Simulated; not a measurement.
# Na2O2Pt, PBE0: a self-consistent calculation at fixed positions

Program: an electronic-structure code (development build), plane waves with its own PAW datasets. The cell matches entry 1539405 of the Crystallography Open Database, at 1.048 times its volume per atom.

## Input

Lengths are in Å, energies in eV and positions fractional. Keys for the starting density, mixing and convergence are left out.

```yaml
crystal:
  lattice:
    - [0.0, 3.1679, 0.0]
    - [4.656885, 0.0, 0.0]
    - [2.328442, 1.58395, -4.869162]
  atoms:
    - { symbol: Na, position: [0.32, 0.32, 0.36] }
    - { symbol: Na, position: [0.68, 0.68, 0.64] }
    - { symbol: O, position: [0.36, 0.86, 0.28] }
    - { symbol: O, position: [0.64, 0.14, 0.72] }
    - { symbol: Pt, position: [0.0, 0.0, 0.0] }
kpoints:
  mp_grid: { grid: [4, 3, 2], shift: [0, 0, 0] }
magnetization:
  spin_polarized: false
scf:
  occupations: { method: fermi_dirac, width: 0.014 }
hamiltonian:
  pseudopotentials: { kind: paw }
  xc: pbe0
basis:
  ecutwfc: 420
```

## Result

The hybrid ran on the mesh above. Its free energy and density were then corrected to a 6×4×4 mesh, by adding the change that a PBE run showed between the two meshes.

- Free energy: -16630.9684 eV per cell, -3326.1937 eV per atom (its zero depends on the PAW datasets)
- Valence electrons: 48
- k-points at the start of the run: 14
- Spin: not polarised

Electrons near each atom are the smooth valence density's integral over a sphere (radii in Å: Na 1.40, O 0.95, Pt 1.40). The spheres may overlap, only waves up to 11 Å⁻¹ are summed, and the values aren't ionic charges.

| Atom | Electrons |
|---|---|
| Na 1 | 8.41 |
| Na 2 | 8.41 |
| O 3 | 5.68 |
| O 4 | 5.68 |
| Pt 5 | 17.08 |

Long-wave Fourier components of the smooth valence density, as its integral over the cell times exp(-iG·r), in electrons:

| h k l | d, Å | Re | Im |
|---|---|---|---|
| 0 0 1 | 4.869 | 2.59 | 0.00 |
| 0 1 0 | 4.201 | 14.0 | 0.00 |
| 0 1 1 | 4.201 | 14.0 | 0.00 |
| 1 0 0 | 3.013 | -0.52 | 0.00 |
| 1 0 1 | 3.013 | -0.52 | 0.00 |
| 0 1 2 | 2.663 | 14.5 | 0.00 |
| 0 1 -1 | 2.663 | 14.5 | 0.00 |
| 1 1 1 | 2.619 | 13.9 | 0.00 |
| 1 -1 0 | 2.619 | 13.9 | 0.00 |
| 0 0 2 | 2.435 | -0.57 | 0.00 |
| 0 2 1 | 2.328 | 26.6 | 0.00 |
| 1 1 0 | 2.307 | 1.98 | 0.00 |
| 1 1 2 | 2.307 | 1.98 | 0.00 |
| 1 -1 1 | 2.307 | 1.98 | 0.00 |

This state isn't known to be the ground state.
